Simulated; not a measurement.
# NiB15N16, PBE +U: a self-consistent calculation at fixed positions

Program: an electronic-structure code (development build), plane waves with its own PAW datasets. The cell is a crystal's, with a point defect. It was generated, and needn't be a real material.

## Input

Lengths are in Å, energies in eV and positions fractional. Keys for the starting density, mixing and convergence are left out.

```yaml
crystal:
  lattice:
    - [-3.65528755, 3.65528755, 3.65528755]
    - [3.65528755, -3.65528755, 3.65528755]
    - [3.65528755, 3.65528755, -3.65528755]
  atoms:
    - { symbol: Ni, position: [0.0, 0.0, 0.0], spin: 2.0 }
    - { symbol: B, position: [0.0, 0.25, 0.75] }
    - { symbol: B, position: [0.0, 0.5, 0.5] }
    - { symbol: B, position: [0.0, 0.75, 0.25] }
    - { symbol: B, position: [0.25, 0.0, 0.75] }
    - { symbol: B, position: [0.25, 0.25, 0.5] }
    - { symbol: B, position: [0.25, 0.5, 0.25] }
    - { symbol: B, position: [0.25, 0.75, 0.0] }
    - { symbol: B, position: [0.5, 0.0, 0.5] }
    - { symbol: B, position: [0.5, 0.25, 0.25] }
    - { symbol: B, position: [0.5, 0.5, 0.0] }
    - { symbol: B, position: [0.5, 0.75, 0.75] }
    - { symbol: B, position: [0.75, 0.0, 0.25] }
    - { symbol: B, position: [0.75, 0.25, 0.0] }
    - { symbol: B, position: [0.75, 0.5, 0.75] }
    - { symbol: B, position: [0.75, 0.75, 0.5] }
    - { symbol: "N", position: [0.25, 0.25, 0.25] }
    - { symbol: "N", position: [0.25, 0.5, 0.0] }
    - { symbol: "N", position: [0.25, 0.75, 0.75] }
    - { symbol: "N", position: [0.25, 0.0, 0.5] }
    - { symbol: "N", position: [0.5, 0.25, 0.0] }
    - { symbol: "N", position: [0.5, 0.5, 0.75] }
    - { symbol: "N", position: [0.5, 0.75, 0.5] }
    - { symbol: "N", position: [0.5, 0.0, 0.25] }
    - { symbol: "N", position: [0.75, 0.25, 0.75] }
    - { symbol: "N", position: [0.75, 0.5, 0.5] }
    - { symbol: "N", position: [0.75, 0.75, 0.25] }
    - { symbol: "N", position: [0.75, 0.0, 0.0] }
    - { symbol: "N", position: [0.0, 0.25, 0.5] }
    - { symbol: "N", position: [0.0, 0.5, 0.25] }
    - { symbol: "N", position: [0.0, 0.75, 0.0] }
    - { symbol: "N", position: [0.0, 0.0, 0.75] }
kpoints:
  mp_grid: { grid: [4, 4, 4], shift: [0.0, 0.0, 0.0] }
magnetization:
  spin_polarized: true
scf:
  occupations: { method: gaussian, width: 0.0219 }
hamiltonian:
  pseudopotentials: { kind: paw }
  xc: pbe
  hubbard:
    projectors: all-electron-ortho-atomic
    sites: [{ species: Ni, l: d, u_eff: 3.26 }]
basis:
  ecutwfc: 420
total_charge: -1
```

## Result

- Free energy: -14332.8671 eV per cell, -447.9021 eV per atom (its zero depends on the PAW datasets)
- Energy extrapolated to zero smearing: -14332.8671 eV per cell
- Valence electrons: 144
- k-points at the start of the run: 36 (the crystal's symmetry wasn't imposed)
- Spin: collinear
- Total spin moment of the cell: about 2.0 μB

Electrons near each atom are the smooth valence density's integral over a sphere (radii in Å: Ni 1.38, B 1.15, N 1.02). The spheres may overlap, only waves up to 11 Å⁻¹ are summed, and the values aren't ionic charges. The spin moments are the program's own, from other spheres that don't overlap.

| Atom | Electrons | Spin moment, μB |
|---|---|---|
| Ni 1 | 21.99 | 0.97 |
| B 2 | 4.16 | 0.00 |
| B 3 | 4.18 | 0.00 |
| B 4 | 4.16 | 0.00 |
| B 5 | 4.16 | 0.00 |
| B 6 | 4.16 | 0.00 |
| B 7 | 4.16 | 0.00 |
| B 8 | 4.16 | 0.00 |
| B 9 | 4.18 | 0.00 |
| B 10 | 4.16 | 0.00 |
| B 11 | 4.18 | 0.01 |
| B 12 | 4.16 | 0.00 |
| B 13 | 4.16 | 0.00 |
| B 14 | 4.16 | 0.00 |
| B 15 | 4.16 | 0.00 |
| B 16 | 4.16 | 0.00 |
| N 17 | 5.72 | 0.08 |
| N 18 | 5.45 | 0.01 |
| N 19 | 5.45 | 0.01 |
| N 20 | 5.45 | 0.01 |
| N 21 | 5.45 | 0.01 |
| N 22 | 5.45 | 0.01 |
| N 23 | 5.45 | 0.01 |
| N 24 | 5.45 | 0.01 |
| N 25 | 5.45 | 0.01 |
| N 26 | 5.45 | 0.01 |
| N 27 | 5.45 | 0.01 |
| N 28 | 5.72 | 0.08 |
| N 29 | 5.45 | 0.01 |
| N 30 | 5.45 | 0.01 |
| N 31 | 5.72 | 0.08 |
| N 32 | 5.72 | 0.08 |

Eigenvalues of the Hubbard occupation matrices (spin up; spin down):

- Ni 1 3d: 0.93 0.95 0.95 0.97 0.98; 0.42 0.42 0.91 0.97 0.97

Long-wave Fourier components of the smooth valence density, as its integral over the cell times exp(-iG·r), in electrons:

| h k l | d, Å | Re | Im |
|---|---|---|---|
| 0 0 1 | 5.169 | 14.0 | 0.00 |
| 0 1 0 | 5.169 | 14.0 | 0.00 |
| 0 1 -1 | 5.169 | 14.0 | 0.00 |
| 1 0 0 | 5.169 | 14.0 | 0.00 |
| 1 0 -1 | 5.169 | 14.0 | 0.00 |
| 1 -1 0 | 5.169 | 14.0 | 0.00 |
| 1 1 -1 | 3.655 | 13.0 | 0.00 |
| 1 -1 1 | 3.655 | 13.0 | 0.00 |
| 1 -1 -1 | 3.655 | 13.0 | 0.00 |
| 0 2 -1 | 2.985 | 12.3 | -0.08 |
| 1 0 -2 | 2.985 | 12.3 | 0.12 |
| 1 1 -2 | 2.985 | 12.3 | 0.08 |
| 1 -2 0 | 2.985 | 12.3 | 0.12 |
| 1 -2 1 | 2.985 | 12.3 | 0.12 |

This state isn't known to be the ground state.
